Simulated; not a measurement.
# MnO2H2, a composed functional: a self-consistent calculation at fixed positions

Program: an electronic-structure code (development build), plane waves with its own PAW datasets. The cell is strained, with displaced atoms. It was generated, and needn't be a real material.

## Input

Lengths are in Å, energies in eV and positions fractional. Keys for the starting density, mixing and convergence are left out.

```yaml
crystal:
  lattice:
    - [1.613876, 2.75301, -0.006023]
    - [-1.583025, 2.735198, -0.022567]
    - [0.022806, -0.022754, 4.368407]
  atoms:
    - { symbol: Mn, position: [0.999542, 0.01544, 0.013663], spin: 4.5 }
    - { symbol: O, position: [0.363812, 0.317615, 0.230939] }
    - { symbol: O, position: [0.665989, 0.65365, 0.765105] }
    - { symbol: H, position: [0.297856, 0.337605, 0.434172] }
    - { symbol: H, position: [0.682965, 0.671535, 0.535649] }
kpoints:
  mp_grid: { grid: [4, 4, 3], shift: [0, 0, 0] }
magnetization:
  spin_polarized: true
scf:
  occupations: { method: fermi_dirac, width: 0.0491 }
hamiltonian:
  pseudopotentials: { kind: paw }
  xc:
    exchange: pbe
    correlation: pbe
    exx: { coeff: 0.214, omega: 0.144 }
basis:
  ecutwfc: 420
```

## Result

The hybrid ran on the mesh above. Its free energy and density were then corrected to a 6×7×4 mesh, by adding the change that a PBE run showed between the two meshes.

- Free energy: -5065.6145 eV per cell, -1013.1229 eV per atom (its zero depends on the PAW datasets)
- Valence electrons: 29
- k-points at the start of the run: 26
- Spin: collinear
- Total spin moment of the cell: about 5.0 μB

Electrons near each atom are the smooth valence density's integral over a sphere (radii in Å: Mn 1.40, O 0.95, H 0.66). The spheres may overlap, only waves up to 11 Å⁻¹ are summed, and the values aren't ionic charges. The spin moments are the program's own, from other spheres that don't overlap.

| Atom | Electrons | Spin moment, μB |
|---|---|---|
| Mn 1 | 14.54 | 4.07 |
| O 2 | 6.03 | 0.04 |
| O 3 | 5.89 | 0.05 |
| H 4 | 1.24 | 0.00 |
| H 5 | 0.97 | 0.01 |

Long-wave Fourier components of the smooth valence density, as its integral over the cell times exp(-iG·r), in electrons:

| h k l | d, Å | Re | Im |
|---|---|---|---|
| 0 0 1 | 4.368 | 12.1 | -1.13 |
| 1 0 0 | 2.776 | 4.56 | 0.45 |
| 0 1 0 | 2.749 | 5.13 | -1.34 |
| 1 1 0 | 2.744 | 5.60 | -0.90 |
| 1 0 1 | 2.347 | 2.36 | -0.20 |
| 0 1 -1 | 2.341 | 15.4 | 0.30 |
| 1 0 -1 | 2.339 | 14.8 | 0.15 |
| 1 1 -1 | 2.335 | 2.01 | 0.00 |
| 1 1 1 | 2.313 | 15.5 | -1.42 |
| 0 1 1 | 2.312 | 2.01 | -2.24 |
| 0 0 2 | 2.184 | 1.91 | -1.49 |
| 0 1 -2 | 1.722 | 9.18 | 0.85 |
| 1 0 2 | 1.720 | 8.49 | -1.17 |
| 1 1 -2 | 1.718 | 7.52 | 0.46 |

This state isn't known to be the ground state.
